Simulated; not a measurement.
# Ge4Zr2Be4, a composed functional: a self-consistent calculation at fixed positions

Program: an electronic-structure code (development build), plane waves with its own PAW datasets. The cell is a known structure type with other elements put in, then strained and with its atoms displaced. It was generated, and needn't be a real material.

## Input

Lengths are in Å, energies in eV and positions fractional. Keys for the starting density, mixing and convergence are left out.

```yaml
crystal:
  lattice:
    - [3.979487, -0.023671, 0.054428]
    - [-0.023671, 4.014784, 0.020153]
    - [0.13431, 0.04973, 9.858809]
  atoms:
    - { symbol: Ge, position: [0.261955, 0.253651, 0.375375] }
    - { symbol: Ge, position: [0.713682, 0.754989, 0.633845] }
    - { symbol: Zr, position: [0.254739, 0.244415, 0.733585] }
    - { symbol: Zr, position: [0.810788, 0.719227, 0.248448] }
    - { symbol: Be, position: [0.268361, 0.23076, 0.113386] }
    - { symbol: Be, position: [0.767686, 0.731181, 0.880142] }
    - { symbol: Ge, position: [0.747923, 0.263858, 0.011994] }
    - { symbol: Ge, position: [0.233768, 0.755758, 0.000591] }
    - { symbol: Be, position: [0.751835, 0.22703, 0.504492] }
    - { symbol: Be, position: [0.263621, 0.755631, 0.509911] }
kpoints:
  mp_grid: { grid: [5, 5, 2], shift: [0.0, 0.0, 0.0] }
magnetization:
  spin_polarized: false
scf:
  occupations: { method: fermi_dirac }
  lower_state_search: "off"
hamiltonian:
  pseudopotentials: { kind: paw }
  xc: { exchange: r2scan, correlation: pbe }
basis:
  ecutwfc: 500
```

## Result

- Free energy: -25971.1092 eV per cell, -2597.1109 eV per atom (its zero depends on the PAW datasets)
- Energy extrapolated to zero smearing: -25971.0286 eV per cell
- Valence electrons: 88
- k-points at the start of the run: 26
- Spin: not polarised

Electrons near each atom are the smooth valence density's integral over a sphere (radii in Å: Ge 1.40, Zr 1.40, Be 1.31). The spheres may overlap, only waves up to 11 Å⁻¹ are summed, and the values aren't ionic charges.

| Atom | Electrons |
|---|---|
| Ge 1 | 13.15 |
| Ge 2 | 13.29 |
| Zr 3 | 9.78 |
| Zr 4 | 9.81 |
| Be 5 | 2.25 |
| Be 6 | 2.07 |
| Ge 7 | 13.20 |
| Ge 8 | 13.19 |
| Be 9 | 1.90 |
| Be 10 | 1.92 |

Long-wave Fourier components of the smooth valence density, as its integral over the cell times exp(-iG·r), in electrons:

| h k l | d, Å | Re | Im |
|---|---|---|---|
| 0 0 1 | 9.856 | 6.39 | -0.37 |
| 0 0 2 | 4.928 | 7.76 | -4.06 |
| 0 1 0 | 4.014 | -1.53 | -0.10 |
| 1 0 0 | 3.978 | 0.22 | -0.78 |
| 0 1 1 | 3.731 | -4.23 | 3.36 |
| 1 0 1 | 3.725 | 1.28 | -2.68 |
| 0 1 -1 | 3.704 | 2.66 | -0.73 |
| 1 0 -1 | 3.654 | 5.36 | 5.49 |
| 0 0 3 | 3.285 | 35.2 | -3.31 |
| 1 0 2 | 3.138 | 17.4 | 0.76 |
| 0 1 2 | 3.128 | 16.6 | -1.72 |
| 0 1 -2 | 3.097 | -15.4 | -0.48 |
| 1 0 -2 | 3.055 | -19.3 | -2.56 |
| 1 -1 0 | 2.843 | 9.83 | -3.90 |

This state isn't known to be the ground state.
